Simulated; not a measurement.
# Na2C4Ag2N4, r2SCAN: a self-consistent calculation at fixed positions

Program: an electronic-structure code (development build), plane waves with its own PAW datasets. The cell matches entry 2020359 of the Crystallography Open Database, at 1.032 times its volume per atom.

## Input

Lengths are in Å, energies in eV and positions fractional. Keys for the starting density, mixing and convergence are left out.

```yaml
crystal:
  lattice:
    - [0.0, 3.749789, 0.0]
    - [3.321242, -1.874895, 0.0]
    - [0.627145, 0.0, -17.520813]
  atoms:
    - { symbol: Na, position: [0.9611, 0.0, 0.25] }
    - { symbol: Na, position: [0.0389, 0.0, 0.75] }
    - { symbol: C, position: [0.8008, 0.3862, 0.8911] }
    - { symbol: C, position: [0.4146, 0.6138, 0.6089] }
    - { symbol: C, position: [0.1992, 0.6138, 0.1089] }
    - { symbol: C, position: [0.5854, 0.3862, 0.3911] }
    - { symbol: Ag, position: [0.5, 0.5, 0.5] }
    - { symbol: Ag, position: [0.0, 0.5, 0.0] }
    - { symbol: "N", position: [0.693, 0.3216, 0.8282] }
    - { symbol: "N", position: [0.3714, 0.6784, 0.6718] }
    - { symbol: "N", position: [0.307, 0.6784, 0.1718] }
    - { symbol: "N", position: [0.6286, 0.3216, 0.3282] }
kpoints:
  mp_grid: { grid: [6, 5, 1], shift: [0.5, 0.5, 0.5] }
magnetization:
  spin_polarized: false
scf:
  occupations: { method: fermi_dirac }
  lower_state_search: "off"
hamiltonian:
  pseudopotentials: { kind: paw }
  xc: r2scan
basis:
  ecutwfc: 500
```

## Result

- Free energy: -20731.1243 eV per cell, -1727.5937 eV per atom (its zero depends on the PAW datasets)
- Energy extrapolated to zero smearing: -20731.1243 eV per cell
- Valence electrons: 92
- k-points at the start of the run: 15
- Spin: not polarised

Electrons near each atom are the smooth valence density's integral over a sphere (radii in Å: Na 1.40, C 1.06, Ag 1.40, N 1.02). The spheres may overlap, only waves up to 11 Å⁻¹ are summed, and the values aren't ionic charges.

| Atom | Electrons |
|---|---|
| Na 1 | 8.22 |
| Na 2 | 8.22 |
| C 3 | 4.60 |
| C 4 | 4.60 |
| C 5 | 4.60 |
| C 6 | 4.60 |
| Ag 7 | 18.24 |
| Ag 8 | 18.24 |
| N 9 | 5.32 |
| N 10 | 5.32 |
| N 11 | 5.32 |
| N 12 | 5.32 |

Long-wave Fourier components of the smooth valence density, as the integral over the cell of the density times exp(-iG·r), in electrons:

| h k l | d, Å | Re | Im |
|---|---|---|---|
| 0 0 2 | 8.760 | 11.2 | 0.00 |
| 0 0 4 | 4.380 | 28.4 | 0.00 |
| 0 1 0 | 3.319 | -27.1 | 0.00 |
| 1 0 0 | 3.265 | 3.06 | 0.00 |
| 1 -1 0 | 3.265 | 3.06 | 0.00 |
| 1 0 1 | 3.220 | 32.7 | 0.00 |
| 1 -1 -1 | 3.220 | -32.7 | 0.00 |
| 1 0 -1 | 3.200 | 31.3 | 0.00 |
| 1 -1 1 | 3.200 | -31.3 | 0.00 |
| 0 1 2 | 3.141 | -21.1 | 0.00 |
| 1 0 2 | 3.077 | -25.6 | 0.00 |
| 1 -1 -2 | 3.077 | -25.6 | 0.00 |
| 0 1 -2 | 3.068 | -53.5 | 0.00 |
| 1 0 -2 | 3.042 | 6.52 | 0.00 |

This state isn't known to be the ground state.
